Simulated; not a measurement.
# Mn2K2P2, a composed functional: a self-consistent calculation at fixed positions

Program: an electronic-structure code (development build), plane waves with its own PAW datasets. The cell is strained, with displaced atoms. It was generated, and needn't be a real material.

## Input

Lengths are in Å, energies in eV and positions fractional. Keys for the starting density, mixing and convergence are left out.

```yaml
crystal:
  lattice:
    - [4.175704, -0.057651, 0.045485]
    - [-0.057651, 4.170189, 0.092465]
    - [0.081585, 0.165854, 7.738839]
  atoms:
    - { symbol: Mn, position: [0.971831, 0.983407, 0.009554] }
    - { symbol: Mn, position: [0.472605, 0.551654, 0.986543] }
    - { symbol: K, position: [0.523233, 0.957724, 0.666407] }
    - { symbol: K, position: [0.006409, 0.497485, 0.346521] }
    - { symbol: P, position: [0.484893, 0.010737, 0.183603] }
    - { symbol: P, position: [0.013281, 0.471842, 0.834592] }
kpoints:
  mp_grid: { grid: [4, 4, 3], shift: [0.0, 0.5, 0.0] }
magnetization:
  spin_polarized: false
scf:
  occupations: { method: fermi_dirac, width: 0.0812 }
  lower_state_search: "off"
hamiltonian:
  pseudopotentials: { kind: paw }
  xc: { exchange: pbe, correlation: pbe }
basis:
  ecutwfc: 420
```

## Result

- Free energy: -12384.8655 eV per cell, -2064.1443 eV per atom (its zero depends on the PAW datasets)
- Energy extrapolated to zero smearing: -12384.7649 eV per cell
- Valence electrons: 58
- k-points at the start of the run: 24
- Spin: not polarised

Electrons near each atom are the smooth valence density's integral over a sphere (radii in Å: Mn 1.40, K 1.40, P 1.39). The spheres may overlap, only waves up to 11 Å⁻¹ are summed, and the values aren't ionic charges.

| Atom | Electrons |
|---|---|
| Mn 1 | 14.44 |
| Mn 2 | 14.45 |
| K 3 | 7.91 |
| K 4 | 7.89 |
| P 5 | 4.48 |
| P 6 | 4.61 |

Long-wave Fourier components of the smooth valence density, as its integral over the cell times exp(-iG·r), in electrons:

| h k l | d, Å | Re | Im |
|---|---|---|---|
| 0 0 1 | 7.732 | 23.6 | 0.46 |
| 1 0 0 | 4.174 | 0.05 | 0.17 |
| 0 1 0 | 4.166 | 0.40 | 6.04 |
| 0 0 2 | 3.866 | 14.8 | 1.40 |
| 0 1 1 | 3.737 | -0.62 | 7.48 |
| 1 0 1 | 3.708 | -0.85 | -7.42 |
| 1 0 -1 | 3.639 | 0.53 | 6.52 |
| 0 1 -1 | 3.602 | 2.23 | 0.27 |
| 1 -1 0 | 2.991 | 6.26 | 8.24 |
| 1 1 0 | 2.908 | 6.70 | 0.62 |
| 0 1 2 | 2.898 | 0.55 | -10.1 |
| 1 0 2 | 2.868 | 2.35 | 8.25 |
| 1 0 -2 | 2.805 | -0.31 | -8.10 |
| 1 -1 -1 | 2.804 | 24.6 | 4.12 |

This state isn't known to be the ground state.
